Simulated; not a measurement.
# Sr10Tl10Er3Sb, PBE: a self-consistent calculation at fixed positions

Program: an electronic-structure code (development build), plane waves with its own PAW datasets. The cell is a stack of two films. It was generated, and needn't be a real material.

## Input

Lengths are in Å, energies in eV and positions fractional. Keys for the starting density, mixing and convergence are left out.

```yaml
crystal:
  lattice:
    - [4.32145, -0.084274, -0.052151]
    - [0.100474, -5.131692, 0.072984]
    - [-0.4102, -0.48151, 33.606132]
  atoms:
    - { symbol: Sr, position: [0.737549, 0.954667, 0.034281] }
    - { symbol: Sr, position: [0.82058, 0.435639, 0.131385] }
    - { symbol: Sr, position: [0.734605, 0.924332, 0.216423] }
    - { symbol: Sr, position: [0.728279, 0.428583, 0.299891] }
    - { symbol: Sr, position: [0.862956, 0.944532, 0.380706] }
    - { symbol: Sr, position: [0.828924, 0.486511, 0.464524] }
    - { symbol: Sr, position: [0.778615, 0.969851, 0.563576] }
    - { symbol: Sr, position: [0.761764, 0.467066, 0.635414] }
    - { symbol: Sr, position: [0.756809, 0.94779, 0.722301] }
    - { symbol: Sr, position: [0.751024, 0.427491, 0.801035] }
    - { symbol: Tl, position: [0.237986, 0.43434, 0.038475] }
    - { symbol: Tl, position: [0.268882, 0.988609, 0.126831] }
    - { symbol: Tl, position: [0.265378, 0.457956, 0.209511] }
    - { symbol: Tl, position: [0.226029, 0.905845, 0.302122] }
    - { symbol: Tl, position: [0.264537, 0.440755, 0.380389] }
    - { symbol: Tl, position: [0.268863, 0.949993, 0.474583] }
    - { symbol: Tl, position: [0.34069, 0.382197, 0.550317] }
    - { symbol: Tl, position: [0.266513, 0.008895, 0.642401] }
    - { symbol: Tl, position: [0.325173, 0.460652, 0.723099] }
    - { symbol: Tl, position: [0.301621, 0.963255, 0.81287] }
    - { symbol: Er, position: [0.414933, 0.21497, 0.881695] }
    - { symbol: Er, position: [0.8936, 0.293827, 0.951637] }
    - { symbol: Er, position: [0.936427, 0.76041, 0.895357] }
    - { symbol: Sb, position: [0.360011, 0.759297, 0.948318] }
kpoints:
  mp_grid: { grid: [4, 4, 1], shift: [0.5, 0.5, 0.0] }
magnetization:
  spin_polarized: false
scf:
  occupations: { method: fermi_dirac }
  lower_state_search: "off"
hamiltonian:
  pseudopotentials: { kind: paw }
  xc: pbe
basis:
  ecutwfc: 420
```

## Result

- Free energy: -192631.3793 eV per cell, -8026.3075 eV per atom (its zero depends on the PAW datasets)
- Energy extrapolated to zero smearing: -192630.4005 eV per cell
- Valence electrons: 311
- k-points at the start of the run: 8
- Spin: not polarised

Electrons near each atom are the smooth valence density's integral over a sphere (radii in Å: Sr 1.40, Tl 1.40, Er 1.40, Sb 1.40). The spheres may overlap, only waves up to 11 Å⁻¹ are summed, and the values aren't ionic charges.

| Atom | Electrons |
|---|---|
| Sr 1 | 8.05 |
| Sr 2 | 8.07 |
| Sr 3 | 8.05 |
| Sr 4 | 8.06 |
| Sr 5 | 8.10 |
| Sr 6 | 8.05 |
| Sr 7 | 8.12 |
| Sr 8 | 8.08 |
| Sr 9 | 8.07 |
| Sr 10 | 8.11 |
| Tl 11 | 11.33 |
| Tl 12 | 11.33 |
| Tl 13 | 11.36 |
| Tl 14 | 11.37 |
| Tl 15 | 11.38 |
| Tl 16 | 11.33 |
| Tl 17 | 11.38 |
| Tl 18 | 11.38 |
| Tl 19 | 11.37 |
| Tl 20 | 11.44 |
| Er 21 | 20.18 |
| Er 22 | 20.10 |
| Er 23 | 20.30 |
| Sb 24 | 13.36 |

Long-wave Fourier components of the smooth valence density, as its integral over the cell times exp(-iG·r), in electrons:

| h k l | d, Å | Re | Im |
|---|---|---|---|
| 0 0 1 | 33.588 | 33.7 | 23.3 |
| 0 0 2 | 16.794 | 15.4 | 36.0 |
| 0 0 3 | 11.196 | -1.00 | 37.9 |
| 0 0 4 | 8.397 | -20.5 | 25.3 |
| 0 0 5 | 6.718 | -23.6 | 14.5 |
| 0 0 6 | 5.598 | -12.5 | -5.31 |
| 0 1 0 | 5.127 | 3.51 | -13.6 |
| 0 1 1 | 5.091 | 5.91 | 3.57 |
| 0 1 -1 | 5.046 | -8.27 | -10.4 |
| 0 1 2 | 4.944 | -8.20 | -4.82 |
| 0 1 -2 | 4.864 | 3.98 | -8.73 |
| 0 0 7 | 4.798 | -12.0 | -14.8 |
| 0 1 3 | 4.714 | -8.42 | 5.81 |
| 0 1 -3 | 4.611 | -10.2 | -3.59 |

This state isn't known to be the ground state.
